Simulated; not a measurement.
# Pd3S8P2, a composed functional: a self-consistent calculation at fixed positions

Program: an electronic-structure code (development build), plane waves with its own PAW datasets. The cell is strained, with displaced atoms. It was generated, and needn't be a real material.

## Input

Lengths are in Å, energies in eV and positions fractional. Keys for the starting density, mixing and convergence are left out.

```yaml
crystal:
  lattice:
    - [6.602308, -0.058951, 0.097955]
    - [-3.352207, 5.937752, -0.033063]
    - [0.10373, 0.01946, 7.103681]
  atoms:
    - { symbol: Pd, position: [0.503298, 0.030939, 0.005135] }
    - { symbol: Pd, position: [0.969374, 0.493265, 0.00907] }
    - { symbol: Pd, position: [0.532545, 0.514322, 0.025841] }
    - { symbol: S, position: [0.199809, 0.851619, 0.180638] }
    - { symbol: S, position: [0.151573, 0.306186, 0.202167] }
    - { symbol: S, position: [0.656518, 0.812764, 0.170652] }
    - { symbol: S, position: [0.844473, 0.219745, 0.829318] }
    - { symbol: S, position: [0.322089, 0.158442, 0.836282] }
    - { symbol: S, position: [0.849293, 0.637298, 0.823889] }
    - { symbol: P, position: [0.333357, 0.693661, 0.285332] }
    - { symbol: P, position: [0.681684, 0.338163, 0.696595] }
    - { symbol: S, position: [0.323263, 0.660404, 0.597343] }
    - { symbol: S, position: [0.675655, 0.315433, 0.410189] }
kpoints:
  mp_grid: { grid: [3, 3, 3], shift: [0.0, 0.5, 0.0] }
magnetization:
  spin_polarized: false
scf:
  occupations: { method: fermi_dirac }
  lower_state_search: "off"
hamiltonian:
  pseudopotentials: { kind: paw }
  xc:
    exchange: { pbe: { weight: 1.0, kappa: 0.689, mu: 0.2765 } }
    correlation: pbe
basis:
  ecutwfc: 420
```

## Result

- Free energy: -29849.0979 eV per cell, -2296.0845 eV per atom (its zero depends on the PAW datasets)
- Energy extrapolated to zero smearing: -29849.0926 eV per cell
- Valence electrons: 112
- k-points at the start of the run: 14
- Spin: not polarised

Electrons near each atom are the smooth valence density's integral over a sphere (radii in Å: Pd 1.40, S 1.32, P 1.39). The spheres may overlap, only waves up to 11 Å⁻¹ are summed, and the values aren't ionic charges.

| Atom | Electrons |
|---|---|
| Pd 1 | 17.85 |
| Pd 2 | 17.95 |
| Pd 3 | 17.72 |
| S 4 | 5.94 |
| S 5 | 5.20 |
| S 6 | 5.85 |
| S 7 | 6.04 |
| S 8 | 5.45 |
| S 9 | 5.97 |
| P 10 | 5.51 |
| P 11 | 5.78 |
| S 12 | 5.17 |
| S 13 | 5.34 |

Long-wave Fourier components of the smooth valence density, as its integral over the cell times exp(-iG·r), in electrons:

| h k l | d, Å | Re | Im |
|---|---|---|---|
| 0 0 1 | 7.101 | 51.6 | -4.60 |
| 0 1 0 | 5.907 | -20.5 | -3.67 |
| 1 -1 0 | 5.805 | -22.7 | -7.99 |
| 1 0 0 | 5.719 | -18.5 | 5.70 |
| 0 1 1 | 4.554 | -1.48 | -2.02 |
| 1 -1 1 | 4.546 | -0.93 | -9.86 |
| 0 1 -1 | 4.529 | -16.4 | -1.68 |
| 1 0 1 | 4.517 | -16.0 | 9.21 |
| 1 -1 -1 | 4.445 | -16.1 | -4.63 |
| 1 0 -1 | 4.394 | -2.56 | 2.46 |
| 0 0 2 | 3.551 | 25.5 | -5.83 |
| 1 -2 0 | 3.409 | -7.06 | -3.50 |
| 1 1 0 | 3.356 | -8.67 | -8.32 |
| 2 -1 0 | 3.300 | -7.40 | 0.25 |

This state isn't known to be the ground state.
